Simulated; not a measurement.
# In3Hg3Li3, a composed functional: a self-consistent calculation at fixed positions

Program: an electronic-structure code (development build), plane waves with its own PAW datasets. The cell is a known structure type with other elements put in, at an estimated volume. It was generated, and needn't be a real material.

## Input

Lengths are in Å, energies in eV and positions fractional. Keys for the starting density, mixing and convergence are left out.

```yaml
crystal:
  lattice:
    - [2.397929, 4.153331, 0.0]
    - [-2.397929, 4.153331, 0.0]
    - [0.0, 0.0, 10.50021]
  atoms:
    - { symbol: In, position: [0.0, 0.0, 0.0] }
    - { symbol: Hg, position: [0.0, 0.0, 0.29483] }
    - { symbol: Hg, position: [0.0, 0.0, 0.70517] }
    - { symbol: Li, position: [0.3333, 0.3334, 0.5] }
    - { symbol: Hg, position: [0.6667, 0.6666, 0.0] }
    - { symbol: Li, position: [0.3333, 0.3334, 0.16] }
    - { symbol: Li, position: [0.3334, 0.3333, 0.84] }
    - { symbol: In, position: [0.6667, 0.6666, 0.36328] }
    - { symbol: In, position: [0.6666, 0.6667, 0.63672] }
kpoints:
  mp_grid: { grid: [4, 4, 2], shift: [0.0, 0.0, 0.5] }
magnetization:
  spin_polarized: false
scf:
  occupations: { method: gaussian, width: 0.2645 }
  lower_state_search: "off"
hamiltonian:
  pseudopotentials: { kind: paw }
  xc: { exchange: { slater: 0.68, rpbe: 0.32 }, correlation: lyp }
basis:
  ecutwfc: 420
```

## Result

- Free energy: -57619.6887 eV per cell, -6402.1876 eV per atom (its zero depends on the PAW datasets)
- Energy extrapolated to zero smearing: -57619.6252 eV per cell
- Valence electrons: 108
- k-points at the start of the run: 16
- Spin: not polarised

Electrons near each atom are the smooth valence density's integral over a sphere (radii in Å: In 1.40, Hg 1.40, Li 1.40). The spheres may overlap, only waves up to 11 Å⁻¹ are summed, and the values aren't ionic charges.

| Atom | Electrons |
|---|---|
| In 1 | 11.53 |
| Hg 2 | 18.61 |
| Hg 3 | 18.61 |
| Li 4 | 2.44 |
| Hg 5 | 18.64 |
| Li 6 | 2.44 |
| Li 7 | 2.44 |
| In 8 | 11.49 |
| In 9 | 11.49 |

Long-wave Fourier components of the smooth valence density, as its integral over the cell times exp(-iG·r), in electrons:

| h k l | d, Å | Re | Im |
|---|---|---|---|
| 0 0 1 | 10.500 | 4.93 | 0.00 |
| 0 0 2 | 5.250 | -3.88 | 0.00 |
| 0 1 0 | 4.153 | 19.9 | 24.3 |
| 1 0 0 | 4.153 | 19.9 | 24.3 |
| 1 1 0 | 4.153 | 20.0 | -24.3 |
| 0 1 1 | 3.862 | -0.72 | 2.42 |
| 0 1 -1 | 3.862 | -0.72 | 2.41 |
| 1 0 1 | 3.862 | -0.71 | 2.42 |
| 1 0 -1 | 3.862 | -0.71 | 2.43 |
| 1 1 1 | 3.862 | -0.71 | -2.42 |
| 1 1 -1 | 3.862 | -0.71 | -2.42 |
| 0 0 3 | 3.500 | 52.1 | 0.00 |
| 0 1 2 | 3.257 | -20.0 | 9.26 |
| 0 1 -2 | 3.257 | -20.0 | 9.26 |

This state isn't known to be the ground state.
